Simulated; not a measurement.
# ZrGaNi2, PBE0: a self-consistent calculation at fixed positions

Program: an electronic-structure code (development build), plane waves with its own PAW datasets. The cell matches entry 1522464 of the Crystallography Open Database, at 1.000 times its volume per atom.

## Input

Lengths are in Å, energies in eV and positions fractional. Keys for the starting density, mixing and convergence are left out.

```yaml
crystal:
  lattice:
    - [0.0, 3.051372, 3.051372]
    - [3.051372, 0.0, 3.051372]
    - [3.051372, 3.051372, 0.0]
  atoms:
    - { symbol: Zr, position: [0.5, 0.5, 0.5] }
    - { symbol: Ga, position: [0.0, 0.0, 0.0] }
    - { symbol: Ni, position: [0.25, 0.25, 0.25] }
    - { symbol: Ni, position: [0.75, 0.75, 0.75] }
kpoints:
  mp_grid: { grid: [3, 3, 3], shift: [0, 0, 0] }
magnetization:
  spin_polarized: false
scf:
  occupations: { method: fermi_dirac }
hamiltonian:
  pseudopotentials: { kind: paw }
  xc: pbe0
basis:
  ecutwfc: 420
```

## Result

The hybrid ran on the mesh above. Its free energy and density were then corrected to a 5×5×5 mesh, by adding the change that a PBE run showed between the two meshes.

- Free energy: -19646.9210 eV per cell, -4911.7302 eV per atom (its zero depends on the PAW datasets)
- Valence electrons: 61
- k-points at the start of the run: 4
- Spin: not polarised

Electrons near each atom are the smooth valence density's integral over a sphere (radii in Å: Zr 1.40, Ga 1.40, Ni 1.38). The spheres may overlap, only waves up to 11 Å⁻¹ are summed, and the values aren't ionic charges.

| Atom | Electrons |
|---|---|
| Zr 1 | 10.16 |
| Ga 2 | 12.25 |
| Ni 3 | 17.88 |
| Ni 4 | 17.88 |

Long-wave Fourier components of the smooth valence density, as its integral over the cell times exp(-iG·r), in electrons:

| h k l | d, Å | Re | Im |
|---|---|---|---|
| 0 0 1 | 3.523 | 2.91 | 0.00 |
| 0 1 0 | 3.523 | 2.91 | 0.00 |
| 1 0 0 | 3.523 | 2.91 | 0.00 |
| 1 1 1 | 3.523 | 2.91 | 0.00 |
| 0 1 1 | 3.051 | -12.5 | 0.00 |
| 1 0 1 | 3.051 | -12.5 | 0.00 |
| 1 1 0 | 3.051 | -12.5 | 0.00 |
| 0 1 -1 | 2.158 | 33.3 | 0.00 |
| 1 0 -1 | 2.158 | 33.3 | 0.00 |
| 1 1 2 | 2.158 | 33.3 | 0.00 |
| 1 2 1 | 2.158 | 33.3 | 0.00 |
| 1 -1 0 | 2.158 | 33.3 | 0.00 |
| 2 1 1 | 2.158 | 33.3 | 0.00 |
| 0 1 2 | 1.840 | 3.87 | 0.00 |

A later search on this cell and these settings reached a state 11 meV per atom lower, so the state above isn't the ground state.
